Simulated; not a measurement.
# P2K4Be, PBE: a self-consistent calculation at fixed positions

Program: an electronic-structure code (development build), plane waves with its own PAW datasets. The cell is a slab in vacuum. It was generated, and needn't be a real material.

## Input

Lengths are in Å, energies in eV and positions fractional. Keys for the starting density, mixing and convergence are left out.

```yaml
crystal:
  lattice:
    - [5.652756, 0.0, 0.0]
    - [-2.761009, 4.845086, 0.0]
    - [0.0, 0.0, 24.98236355]
  atoms:
    - { symbol: P, position: [0.869564, 0.079201, 0.51208335] }
    - { symbol: P, position: [0.917414, 0.096231, 0.35183852] }
    - { symbol: K, position: [0.203962, 0.738089, 0.47704857] }
    - { symbol: K, position: [0.580426, 0.456222, 0.39050866] }
    - { symbol: K, position: [0.872088, 0.061353, 0.64816148] }
    - { symbol: K, position: [0.5356, 0.421787, 0.56034543] }
    - { symbol: Be, position: [0.888487, 0.086227, 0.43274902] }
kpoints:
  mp_grid: { grid: [4, 4, 1], shift: [0.5, 0.0, 0.0] }
magnetization:
  spin_polarized: false
scf:
  occupations: { method: fermi_dirac }
hamiltonian:
  pseudopotentials: { kind: paw }
  xc: pbe
basis:
  ecutwfc: 420
efield:
  axis: 3
  dipole_correction: true
```

## Result

- Free energy: -7755.4207 eV per cell, -1107.9172 eV per atom (its zero depends on the PAW datasets)
- Energy extrapolated to zero smearing: -7755.3145 eV per cell
- Valence electrons: 48
- k-points at the start of the run: 8
- Spin: not polarised

Electrons near each atom are the smooth valence density's integral over a sphere (radii in Å: P 1.39, K 1.40, Be 1.31). The spheres may overlap, only waves up to 11 Å⁻¹ are summed, and the values aren't ionic charges.

| Atom | Electrons |
|---|---|
| P 1 | 4.43 |
| P 2 | 4.21 |
| K 3 | 7.84 |
| K 4 | 7.82 |
| K 5 | 7.80 |
| K 6 | 7.83 |
| Be 7 | 2.16 |

Long-wave Fourier components of the smooth valence density, as its integral over the cell times exp(-iG·r), in electrons:

| h k l | d, Å | Re | Im |
|---|---|---|---|
| 0 0 1 | 24.982 | -38.9 | -0.98 |
| 0 0 2 | 12.491 | 18.2 | 2.02 |
| 0 0 3 | 8.328 | -0.12 | -2.47 |
| 0 0 4 | 6.246 | -6.03 | 1.49 |
| 0 0 5 | 4.997 | 1.47 | 1.09 |
| 1 0 0 | 4.911 | 0.64 | 8.43 |
| 1 -1 0 | 4.854 | 8.67 | 3.51 |
| 0 1 0 | 4.845 | 0.42 | -5.18 |
| 1 0 1 | 4.819 | -0.97 | -2.71 |
| 1 0 -1 | 4.819 | 2.59 | -6.95 |
| 1 -1 1 | 4.765 | -9.39 | -0.46 |
| 1 -1 -1 | 4.765 | -1.73 | -1.46 |
| 0 1 1 | 4.756 | 2.78 | 7.15 |
| 0 1 -1 | 4.756 | 0.17 | -1.78 |

This state isn't known to be the ground state.
